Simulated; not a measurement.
# Co2Br4, PBEsol with spin-orbit coupling: a self-consistent calculation at fixed positions

Program: an electronic-structure code (development build), plane waves with its own PAW datasets. The cell is strained, with displaced atoms. It was generated, and needn't be a real material.

## Input

Lengths are in Å, energies in eV and positions fractional. Keys for the starting density, mixing and convergence are left out.

```yaml
crystal:
  lattice:
    - [5.266135, 3.266493, -0.163716]
    - [-1.791399, 3.328883, 0.044324]
    - [-0.17213, -0.014685, 5.994808]
  atoms:
    - { symbol: Co, position: [0.993551, 0.088187, 0.976835] }
    - { symbol: Co, position: [0.503221, 0.471084, 0.056463] }
    - { symbol: Br, position: [0.176798, 0.49664, 0.29332] }
    - { symbol: Br, position: [0.69138, 0.001945, 0.233965] }
    - { symbol: Br, position: [0.37045, 0.958482, 0.752816] }
    - { symbol: Br, position: [0.878516, 0.508587, 0.731049] }
kpoints:
  mp_grid: { grid: [3, 5, 3], shift: [0.5, 0.0, 0.5] }
magnetization:
  noncollinear: true
  spin_orbit: true
scf:
  occupations: { method: fermi_dirac }
hamiltonian:
  pseudopotentials: { kind: paw_fr }
  xc: pbesol
basis:
  ecutwfc: 420
```

## Result

- Free energy: -21133.0379 eV per cell, -3522.1730 eV per atom (its zero depends on the PAW datasets)
- Energy extrapolated to zero smearing: -21132.8549 eV per cell
- Valence electrons: 62
- k-points at the start of the run: 23
- Spin: spinor wavefunctions, with every site's spin moment under 0.01 μB

Electrons near each atom are the smooth valence density's integral over a sphere (radii in Å: Co 1.39, Br 1.40). The spheres may overlap, only waves up to 11 Å⁻¹ are summed, and the values aren't ionic charges.

| Atom | Electrons |
|---|---|
| Co 1 | 16.35 |
| Co 2 | 16.34 |
| Br 3 | 5.98 |
| Br 4 | 6.13 |
| Br 5 | 5.97 |
| Br 6 | 6.10 |

Long-wave Fourier components of the smooth valence density, as the integral over the cell of the density times exp(-iG·r), in electrons:

| h k l | d, Å | Re | Im |
|---|---|---|---|
| 1 0 0 | 6.179 | 0.66 | 0.89 |
| 0 0 1 | 5.987 | 28.4 | -2.89 |
| 1 0 -1 | 4.420 | -0.87 | -4.98 |
| 1 0 1 | 4.189 | 0.04 | 8.80 |
| 0 1 0 | 3.772 | -2.01 | -8.73 |
| 1 1 0 | 3.313 | 17.6 | -3.39 |
| 0 1 1 | 3.230 | -0.40 | -3.06 |
| 0 1 -1 | 3.154 | 1.39 | -14.7 |
| 1 -1 0 | 3.134 | 16.0 | 6.37 |
| 2 0 0 | 3.089 | 21.3 | 2.08 |
| 0 0 2 | 2.994 | 10.8 | -4.24 |
| 1 1 -1 | 2.905 | 12.1 | -0.50 |
| 1 1 1 | 2.892 | 32.5 | -8.17 |
| 1 -1 -1 | 2.834 | 15.7 | 8.94 |

A later search on this cell and these settings reached a state 199 meV per atom lower, so the state above isn't the ground state.
